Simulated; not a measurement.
# N4C4Sn3SbS4, PBE: a self-consistent calculation at fixed positions

Program: an electronic-structure code (development build), plane waves with its own PAW datasets. The cell is a crystal's, with a point defect. It was generated, and needn't be a real material.

## Input

Lengths are in Å, energies in eV and positions fractional. Keys for the starting density, mixing and convergence are left out.

```yaml
crystal:
  lattice:
    - [4.132915, -0.00639, 0.072497]
    - [-0.00887, 6.00459, -0.007076]
    - [0.238529, -0.016771, 13.348003]
  atoms:
    - { symbol: "N", position: [0.246861, 0.716348, 0.065562] }
    - { symbol: "N", position: [0.262435, 0.799389, 0.559483] }
    - { symbol: "N", position: [0.753018, 0.289083, 0.935206] }
    - { symbol: "N", position: [0.755209, 0.198824, 0.435495] }
    - { symbol: C, position: [0.253553, 0.892148, 0.11748] }
    - { symbol: C, position: [0.245452, 0.614673, 0.611575] }
    - { symbol: C, position: [0.745856, 0.120644, 0.886494] }
    - { symbol: C, position: [0.748428, 0.376306, 0.388691] }
    - { symbol: Sn, position: [0.252676, 0.930805, 0.394608] }
    - { symbol: Sn, position: [0.250472, 0.562405, 0.890595] }
    - { symbol: Sb, position: [0.759658, 0.055065, 0.608093] }
    - { symbol: Sn, position: [0.758347, 0.445527, 0.105303] }
    - { symbol: S, position: [0.245386, 0.121258, 0.183779] }
    - { symbol: S, position: [0.255129, 0.371727, 0.685956] }
    - { symbol: S, position: [0.757199, 0.88035, 0.813359] }
    - { symbol: S, position: [0.745986, 0.622033, 0.312165] }
kpoints:
  mp_grid: { grid: [4, 3, 2], shift: [0.0, 0.5, 0.5] }
magnetization:
  spin_polarized: false
scf:
  occupations: { method: fermi_dirac, width: 0.0105 }
  lower_state_search: "off"
hamiltonian:
  pseudopotentials: { kind: paw }
  xc: pbe
basis:
  ecutwfc: 420
```

## Result

- Free energy: -30694.7633 eV per cell, -1918.4227 eV per atom (its zero depends on the PAW datasets)
- Energy extrapolated to zero smearing: -30694.7606 eV per cell
- Valence electrons: 117
- k-points at the start of the run: 12
- Spin: not polarised

Electrons near each atom are the smooth valence density's integral over a sphere (radii in Å: N 1.02, C 1.06, Sn 1.40, Sb 1.40, S 1.32). The spheres may overlap, only waves up to 11 Å⁻¹ are summed, and the values aren't ionic charges.

| Atom | Electrons |
|---|---|
| N 1 | 5.13 |
| N 2 | 5.04 |
| N 3 | 5.26 |
| N 4 | 5.17 |
| C 5 | 4.56 |
| C 6 | 4.23 |
| C 7 | 4.61 |
| C 8 | 4.43 |
| Sn 9 | 12.02 |
| Sn 10 | 12.01 |
| Sb 11 | 12.88 |
| Sn 12 | 12.01 |
| S 13 | 5.65 |
| S 14 | 5.39 |
| S 15 | 5.45 |
| S 16 | 5.38 |

Long-wave Fourier components of the smooth valence density, as its integral over the cell times exp(-iG·r), in electrons:

| h k l | d, Å | Re | Im |
|---|---|---|---|
| 0 0 1 | 13.342 | -0.96 | 0.89 |
| 0 0 2 | 6.671 | 12.1 | -1.06 |
| 0 1 0 | 6.005 | 1.75 | 0.77 |
| 0 1 -1 | 5.480 | -26.6 | -0.90 |
| 0 1 1 | 5.471 | -24.8 | 0.38 |
| 0 1 -2 | 4.468 | 4.73 | 1.55 |
| 0 1 2 | 4.458 | -3.59 | -1.05 |
| 0 0 3 | 4.447 | -0.69 | 0.15 |
| 1 0 0 | 4.131 | 0.94 | 0.83 |
| 1 0 1 | 3.986 | -0.36 | -0.24 |
| 1 0 -1 | 3.907 | 1.06 | -0.44 |
| 0 1 -3 | 3.578 | 0.12 | -1.48 |
| 0 1 3 | 3.570 | 1.20 | -0.19 |
| 1 0 2 | 3.569 | 6.30 | -0.80 |

This state isn't known to be the ground state.
